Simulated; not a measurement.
# SnTl2S6As2, a composed functional: a self-consistent calculation at fixed positions

Program: an electronic-structure code (development build), plane waves with its own PAW datasets. The cell is a crystal's, with a point defect. It was generated, and needn't be a real material. It carries a charge of +1 e.

## Input

Lengths are in Å, energies in eV and positions fractional. Keys for the starting density, mixing and convergence are left out.

```yaml
crystal:
  lattice:
    - [6.551411, -0.224187, -0.202456]
    - [-3.469857, 5.957925, 0.283477]
    - [-0.217125, 0.225691, 6.696196]
  atoms:
    - { symbol: Sn, position: [0.995959, 0.004339, 0.003646] }
    - { symbol: Tl, position: [0.308721, 0.661145, 0.375778] }
    - { symbol: Tl, position: [0.662808, 0.330895, 0.603369] }
    - { symbol: S, position: [0.32695, 0.668914, 0.941073] }
    - { symbol: As, position: [0.679371, 0.330546, 0.081911] }
    - { symbol: S, position: [0.191718, 0.326038, 0.774138] }
    - { symbol: As, position: [0.659606, 0.858457, 0.781219] }
    - { symbol: S, position: [0.125174, 0.796507, 0.754318] }
    - { symbol: S, position: [0.782787, 0.661096, 0.243747] }
    - { symbol: S, position: [0.337083, 0.132701, 0.23709] }
    - { symbol: S, position: [0.861956, 0.197714, 0.234024] }
kpoints:
  mp_grid: { grid: [3, 3, 3], shift: [0.5, 0.5, 0.5] }
magnetization:
  spin_polarized: false
scf:
  occupations: { method: fermi_dirac, width: 0.0358 }
  lower_state_search: "off"
hamiltonian:
  pseudopotentials: { kind: paw }
  xc: { exchange: slater, correlation: pbe }
total_charge: 1
basis:
  ecutwfc: 420
```

## Result

- Free energy: -42521.9340 eV per cell, -3865.6304 eV per atom (its zero depends on the PAW datasets)
- Energy extrapolated to zero smearing: -42521.9225 eV per cell
- Valence electrons: 105
- k-points at the start of the run: 14
- Spin: not polarised

Electrons near each atom are the smooth valence density's integral over a sphere (radii in Å: Sn 1.40, Tl 1.40, S 1.32, As 1.40). The spheres may overlap, only waves up to 11 Å⁻¹ are summed, and the values aren't ionic charges.

| Atom | Electrons |
|---|---|
| Sn 1 | 12.55 |
| Tl 2 | 11.10 |
| Tl 3 | 11.09 |
| S 4 | 5.26 |
| As 5 | 14.40 |
| S 6 | 5.13 |
| As 7 | 14.13 |
| S 8 | 5.07 |
| S 9 | 5.16 |
| S 10 | 5.31 |
| S 11 | 5.40 |

Long-wave Fourier components of the smooth valence density, as the integral over the cell of the density times exp(-iG·r), in electrons:

| h k l | d, Å | Re | Im |
|---|---|---|---|
| 0 0 1 | 6.677 | 16.4 | 1.94 |
| 1 -1 0 | 5.861 | -2.78 | 1.16 |
| 0 1 0 | 5.827 | 1.91 | -1.49 |
| 1 0 0 | 5.548 | -5.98 | 14.7 |
| 1 -1 -1 | 4.603 | 21.2 | -7.42 |
| 0 1 1 | 4.531 | 3.57 | 3.10 |
| 1 0 -1 | 4.313 | 13.9 | 10.3 |
| 0 1 -1 | 4.262 | 20.6 | -12.1 |
| 1 -1 1 | 4.230 | 1.36 | 4.66 |
| 1 0 1 | 4.222 | 5.03 | 5.51 |
| 1 -2 0 | 3.437 | 38.9 | 2.76 |
| 0 0 2 | 3.338 | -6.03 | -3.38 |
| 2 -1 0 | 3.266 | 22.6 | -0.16 |
| 1 1 0 | 3.248 | 22.7 | 1.30 |

This state isn't known to be the ground state.
